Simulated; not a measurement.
# K2Cl2B2F8, a composed functional: a self-consistent calculation at fixed positions

Program: an electronic-structure code (development build), plane waves with its own PAW datasets. The cell is a known structure type with other elements put in, at an estimated volume, with no exact symmetry. It was generated, and needn't be a real material.

## Input

Lengths are in Å, energies in eV and positions fractional. Keys for the starting density, mixing and convergence are left out.

```yaml
crystal:
  lattice:
    - [5.30469097, -0.05938263, -0.12831037]
    - [-0.10621488, 9.50020112, -0.00291909]
    - [-0.11618584, -0.0014783, 4.58506476]
  atoms:
    - { symbol: K, position: [2.0e-05, 0.702489, 0.982552] }
    - { symbol: K, position: [0.498937, 0.299432, 0.476191] }
    - { symbol: Cl, position: [0.496993, 0.521128, 0.989269] }
    - { symbol: Cl, position: [0.002995, 0.48089, 0.485671] }
    - { symbol: B, position: [0.49771, 0.867924, 0.402983] }
    - { symbol: B, position: [0.998477, 0.133251, 0.901383] }
    - { symbol: F, position: [0.496774, 0.857809, 0.105362] }
    - { symbol: F, position: [0.996896, 0.143589, 0.604191] }
    - { symbol: F, position: [0.280656, 0.797372, 0.47284] }
    - { symbol: F, position: [0.221309, 0.200914, 0.964643] }
    - { symbol: F, position: [0.720725, 0.798707, 0.468065] }
    - { symbol: F, position: [0.776371, 0.199326, 0.96477] }
    - { symbol: F, position: [0.498421, 0.008214, 0.480184] }
    - { symbol: F, position: [0.004467, 0.990906, 0.975216] }
kpoints:
  mp_grid: { grid: [4, 2, 4], shift: [0.0, 0.0, 0.5] }
magnetization:
  spin_polarized: false
scf:
  occupations: { method: fermi_dirac }
  lower_state_search: "off"
hamiltonian:
  pseudopotentials: { kind: paw }
  xc:
    exchange: { pbe: { weight: 1.0, kappa: 1.144, mu: 0.2678 } }
    correlation: { pbe: { weight: 1.0, beta: 0.0662 } }
basis:
  ecutwfc: 420
```

## Result

- Free energy: -12132.9565 eV per cell, -866.6397 eV per atom (its zero depends on the PAW datasets)
- Energy extrapolated to zero smearing: -12132.7497 eV per cell
- Valence electrons: 94
- k-points at the start of the run: 16
- Spin: not polarised

Electrons near each atom are the smooth valence density's integral over a sphere (radii in Å: K 1.40, Cl 1.28, B 1.15, F 0.96). The spheres may overlap, only waves up to 11 Å⁻¹ are summed, and the values aren't ionic charges.

| Atom | Electrons |
|---|---|
| K 1 | 7.83 |
| K 2 | 7.82 |
| Cl 3 | 6.00 |
| Cl 4 | 6.00 |
| B 5 | 6.58 |
| B 6 | 6.59 |
| F 7 | 6.83 |
| F 8 | 6.83 |
| F 9 | 6.86 |
| F 10 | 6.87 |
| F 11 | 6.84 |
| F 12 | 6.84 |
| F 13 | 6.82 |
| F 14 | 6.81 |

Long-wave Fourier components of the smooth valence density, as its integral over the cell times exp(-iG·r), in electrons:

| h k l | d, Å | Re | Im |
|---|---|---|---|
| 0 1 0 | 9.498 | 16.3 | 0.15 |
| 1 0 0 | 5.299 | -0.20 | -0.49 |
| 0 2 0 | 4.749 | -12.3 | -0.14 |
| 1 -1 0 | 4.672 | -0.24 | 4.86 |
| 1 1 0 | 4.584 | 0.20 | -4.71 |
| 0 0 1 | 4.581 | -0.12 | 0.24 |
| 0 1 -1 | 4.128 | -10.2 | -4.12 |
| 0 1 1 | 4.124 | 10.5 | -3.11 |
| 1 -2 0 | 3.577 | -0.34 | 19.7 |
| 1 0 -1 | 3.554 | 11.7 | -12.3 |
| 1 2 0 | 3.498 | 0.31 | -19.9 |
| 1 0 1 | 3.384 | 11.5 | 11.6 |
| 1 -1 -1 | 3.344 | 13.0 | -7.70 |
| 1 1 -1 | 3.313 | 12.5 | -7.46 |

This state isn't known to be the ground state.
